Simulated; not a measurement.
# HgY2K4, a composed functional: a self-consistent calculation at fixed positions

Program: an electronic-structure code (development build), plane waves with its own PAW datasets. The cell is a known structure type with other elements put in, at an estimated volume. It was generated, and needn't be a real material.

## Input

Lengths are in Å, energies in eV and positions fractional. Keys for the starting density, mixing and convergence are left out.

```yaml
crystal:
  lattice:
    - [2.981541, 5.164175, 0.0]
    - [-2.981541, 5.164175, 0.0]
    - [-2.981541, 1.721388, 9.552519]
  atoms:
    - { symbol: Hg, position: [0.0, 0.0, 0.0] }
    - { symbol: "Y", position: [0.08893, 0.82214, 0.26679] }
    - { symbol: "Y", position: [0.91107, 0.17786, 0.73321] }
    - { symbol: K, position: [0.3879, 0.2242, 0.1637] }
    - { symbol: K, position: [0.6121, 0.7758, 0.8363] }
    - { symbol: K, position: [0.20832, 0.58336, 0.62496] }
    - { symbol: K, position: [0.79168, 0.41664, 0.37504] }
kpoints:
  mp_grid: { grid: [4, 4, 2], shift: [0.0, 0.5, 0.0] }
magnetization:
  spin_polarized: false
scf:
  occupations: { method: methfessel_paxton, width: 0.1471 }
  lower_state_search: "off"
hamiltonian:
  pseudopotentials: { kind: paw }
  xc:
    exchange: { pbe: { weight: 1.0, kappa: 0.496, mu: 0.1253 } }
    correlation: lda
basis:
  ecutwfc: 420
```

## Result

- Free energy: -27526.0999 eV per cell, -3932.3000 eV per atom (its zero depends on the PAW datasets)
- Energy extrapolated to zero smearing: -27526.1000 eV per cell
- Valence electrons: 78
- k-points at the start of the run: 12
- Spin: not polarised

Electrons near each atom are the smooth valence density's integral over a sphere (radii in Å: Hg 1.40, Y 1.40, K 1.40). The spheres may overlap, only waves up to 11 Å⁻¹ are summed, and the values aren't ionic charges.

| Atom | Electrons |
|---|---|
| Hg 1 | 18.83 |
| Y 2 | 9.00 |
| Y 3 | 9.00 |
| K 4 | 7.86 |
| K 5 | 7.86 |
| K 6 | 7.89 |
| K 7 | 7.89 |

Long-wave Fourier components of the smooth valence density, as its integral over the cell times exp(-iG·r), in electrons:

| h k l | d, Å | Re | Im |
|---|---|---|---|
| 0 0 1 | 9.553 | 13.8 | 0.00 |
| 0 1 1 | 5.082 | 23.4 | 0.00 |
| 1 0 0 | 5.082 | 23.4 | 0.00 |
| 1 1 0 | 5.082 | 23.4 | 0.00 |
| 1 0 -1 | 4.858 | 13.9 | 0.00 |
| 0 1 0 | 4.858 | 13.9 | 0.00 |
| 1 1 1 | 4.858 | 13.9 | 0.00 |
| 0 0 2 | 4.776 | -4.65 | 0.00 |
| 0 1 2 | 4.189 | 1.20 | 0.00 |
| 1 1 -1 | 4.189 | 1.20 | 0.00 |
| 1 0 1 | 4.189 | 1.20 | 0.00 |
| 1 0 -2 | 3.837 | 25.2 | 0.00 |
| 0 1 -1 | 3.837 | 25.2 | 0.00 |
| 1 1 2 | 3.837 | 25.2 | 0.00 |

This state isn't known to be the ground state.
